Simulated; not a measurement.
# TlS2Cr, r2SCAN: a self-consistent calculation at fixed positions

Program: an electronic-structure code (development build), plane waves with its own PAW datasets. The cell is a slab in vacuum. It was generated, and needn't be a real material.

## Input

Lengths are in Å, energies in eV and positions fractional. Keys for the starting density, mixing and convergence are left out.

```yaml
crystal:
  lattice:
    - [7.505692, 0.0, 0.0]
    - [0.781339, -3.536355, 0.0]
    - [0.0, 0.0, 18.99332106]
  atoms:
    - { symbol: Tl, position: [0.46949, 0.652659, 0.4808571] }
    - { symbol: S, position: [0.138343, 0.286752, 0.51077795] }
    - { symbol: Cr, position: [0.970384, 0.858587, 0.44752574] }
    - { symbol: S, position: [0.754306, 0.986209, 0.55247426] }
kpoints:
  mp_grid: { grid: [3, 5, 1], shift: [0.0, 0.5, 0.0] }
magnetization:
  spin_polarized: true
scf:
  occupations: { method: fermi_dirac }
hamiltonian:
  pseudopotentials: { kind: paw }
  xc: r2scan
efield:
  axis: 3
  dipole_correction: true
basis:
  ecutwfc: 500
```

## Result

- Free energy: -16651.7024 eV per cell, -4162.9256 eV per atom (its zero depends on the PAW datasets)
- Energy extrapolated to zero smearing: -16651.6708 eV per cell
- Valence electrons: 39
- k-points at the start of the run: 8
- Spin: collinear
- Total spin moment of the cell: about 3.0 μB

Electrons near each atom are the smooth valence density's integral over a sphere (radii in Å: Tl 1.40, S 1.32, Cr 1.40). The spheres may overlap, only waves up to 11 Å⁻¹ are summed, and the values aren't ionic charges. The spin moments are the program's own, from other spheres that don't overlap.

| Atom | Electrons | Spin moment, μB |
|---|---|---|
| Tl 1 | 11.15 | -0.02 |
| S 2 | 5.17 | -0.32 |
| Cr 3 | 12.83 | 3.53 |
| S 4 | 5.00 | -0.61 |

Long-wave Fourier components of the smooth valence density, as its integral over the cell times exp(-iG·r), in electrons:

| h k l | d, Å | Re | Im |
|---|---|---|---|
| 0 0 1 | 18.993 | -37.2 | -3.58 |
| 0 0 2 | 9.497 | 32.1 | 6.73 |
| 1 0 0 | 7.329 | 4.95 | 1.44 |
| 1 0 1 | 6.838 | -5.29 | -3.38 |
| 1 0 -1 | 6.838 | -3.37 | 1.31 |
| 0 0 3 | 6.331 | -24.9 | -9.12 |
| 1 0 2 | 5.802 | 4.26 | 4.21 |
| 1 0 -2 | 5.802 | 0.94 | -4.25 |
| 1 0 3 | 4.791 | -2.09 | -3.91 |
| 1 0 -3 | 4.791 | 1.81 | 6.73 |
| 0 0 4 | 4.748 | 17.0 | 10.6 |
| 1 0 4 | 3.985 | -0.76 | 2.74 |
| 1 0 -4 | 3.985 | -4.39 | -8.23 |
| 0 0 5 | 3.799 | -9.52 | -11.0 |

This state isn't known to be the ground state.
